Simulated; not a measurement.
# LuPt, PBE: a self-consistent calculation at fixed positions

Program: an electronic-structure code (development build), plane waves with its own PAW datasets. The cell is a known structure type with other elements put in, at an estimated volume. It was generated, and needn't be a real material.

## Input

Lengths are in Å, energies in eV and positions fractional. Keys for the starting density, mixing and convergence are left out.

```yaml
crystal:
  lattice:
    - [3.375689, 0.0, 0.0]
    - [0.0, 3.375689, 0.0]
    - [0.0, 0.0, 3.375689]
  atoms:
    - { symbol: Lu, position: [0.0, 0.0, 0.0] }
    - { symbol: Pt, position: [0.5, 0.5, 0.5] }
kpoints:
  mp_grid: { grid: [5, 5, 5], shift: [0.5, 0.5, 0.5] }
magnetization:
  spin_polarized: false
scf:
  occupations: { method: methfessel_paxton, width: 0.2057 }
  lower_state_search: "off"
hamiltonian:
  pseudopotentials: { kind: paw }
  xc: pbe
basis:
  ecutwfc: 420
```

## Result

- Free energy: -27258.0116 eV per cell, -13629.0058 eV per atom (its zero depends on the PAW datasets)
- Energy extrapolated to zero smearing: -27258.0116 eV per cell
- Valence electrons: 43
- k-points at the start of the run: 10
- Spin: not polarised

Electrons near each atom are the smooth valence density's integral over a sphere (radii in Å: Lu 1.40, Pt 1.40). The spheres may overlap, only waves up to 11 Å⁻¹ are summed, and the values aren't ionic charges.

| Atom | Electrons |
|---|---|
| Lu 1 | 23.00 |
| Pt 2 | 17.08 |

Long-wave Fourier components of the smooth valence density, as the integral over the cell of the density times exp(-iG·r), in electrons:

| h k l | d, Å | Re | Im |
|---|---|---|---|
| 0 0 1 | 3.376 | 6.27 | 0.00 |
| 0 1 0 | 3.376 | 6.27 | 0.00 |
| 1 0 0 | 3.376 | 6.27 | 0.00 |
| 0 1 1 | 2.387 | 23.1 | 0.00 |
| 0 1 -1 | 2.387 | 23.1 | 0.00 |
| 1 0 1 | 2.387 | 23.1 | 0.00 |
| 1 0 -1 | 2.387 | 23.1 | 0.00 |
| 1 1 0 | 2.387 | 23.1 | 0.00 |
| 1 -1 0 | 2.387 | 23.1 | 0.00 |
| 1 1 1 | 1.949 | 6.26 | 0.00 |
| 1 1 -1 | 1.949 | 6.26 | 0.00 |
| 1 -1 1 | 1.949 | 6.26 | 0.00 |
| 1 -1 -1 | 1.949 | 6.26 | 0.00 |
| 0 0 2 | 1.688 | 14.7 | 0.00 |

This state isn't known to be the ground state.
